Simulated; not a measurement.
# Ge4Te4, r2SCANh: a self-consistent calculation at fixed positions

Program: an electronic-structure code (development build), plane waves with its own PAW datasets. The cell is strained, with displaced atoms. It was generated, and needn't be a real material.

## Input

Lengths are in Å, energies in eV and positions fractional. Keys for the starting density, mixing and convergence are left out.

```yaml
crystal:
  lattice:
    - [-2.90642, 3.108301, 6.12081]
    - [2.889566, -2.593102, 5.854784]
    - [3.01333, 2.966039, 0.124586]
  atoms:
    - { symbol: Ge, position: [0.971693, 0.997792, 0.958387] }
    - { symbol: Ge, position: [0.989694, 0.527429, 0.498481] }
    - { symbol: Ge, position: [0.498644, 0.001024, 0.552179] }
    - { symbol: Ge, position: [0.478829, 0.517029, 0.015491] }
    - { symbol: Te, position: [0.280895, 0.223544, 0.016183] }
    - { symbol: Te, position: [0.242292, 0.765562, 0.550701] }
    - { symbol: Te, position: [0.741626, 0.239806, 0.469279] }
    - { symbol: Te, position: [0.726958, 0.783435, 0.103025] }
kpoints:
  mp_grid: { grid: [2, 2, 3], shift: [0, 0, 0] }
magnetization:
  spin_polarized: false
scf:
  occupations: { method: fermi_dirac }
hamiltonian:
  pseudopotentials: { kind: paw }
  xc: r2scanh
basis:
  ecutwfc: 500
```

## Result

The hybrid ran on the mesh above. Its free energy and density were then corrected to a 3×3×4 mesh, by adding the change that an r2SCAN run showed between the two meshes.

- Free energy: -45187.8700 eV per cell, -5648.4837 eV per atom (its zero depends on the PAW datasets)
- Valence electrons: 120
- k-points at the start of the run: 8
- Spin: not polarised

Electrons near each atom are the smooth valence density's integral over a sphere (radii in Å: Ge 1.40, Te 1.40). The spheres may overlap, only waves up to 11 Å⁻¹ are summed, and the values aren't ionic charges.

| Atom | Electrons |
|---|---|
| Ge 1 | 12.71 |
| Ge 2 | 12.55 |
| Ge 3 | 12.83 |
| Ge 4 | 12.61 |
| Te 5 | 14.12 |
| Te 6 | 14.17 |
| Te 7 | 14.11 |
| Te 8 | 14.21 |

Long-wave Fourier components of the smooth valence density, as the integral over the cell of the density times exp(-iG·r), in electrons:

| h k l | d, Å | Re | Im |
|---|---|---|---|
| 1 0 0 | 6.925 | -4.96 | 1.39 |
| 0 1 0 | 6.519 | 7.76 | 3.38 |
| 1 1 0 | 5.971 | -0.22 | 6.18 |
| 0 0 1 | 4.222 | -1.48 | -1.61 |
| 1 -1 0 | 4.058 | -1.50 | 0.04 |
| 2 1 0 | 3.669 | 0.89 | 2.32 |
| 1 0 1 | 3.635 | 6.16 | -0.95 |
| 0 1 1 | 3.624 | 1.98 | 3.55 |
| 1 0 -1 | 3.576 | -14.3 | -4.14 |
| 1 1 1 | 3.548 | 1.25 | 8.41 |
| 1 2 0 | 3.486 | -1.47 | 0.50 |
| 0 1 -1 | 3.469 | 2.00 | -7.96 |
| 2 0 0 | 3.462 | -0.47 | 6.66 |
| 1 1 -1 | 3.354 | 1.04 | -5.68 |

This state isn't known to be the ground state.
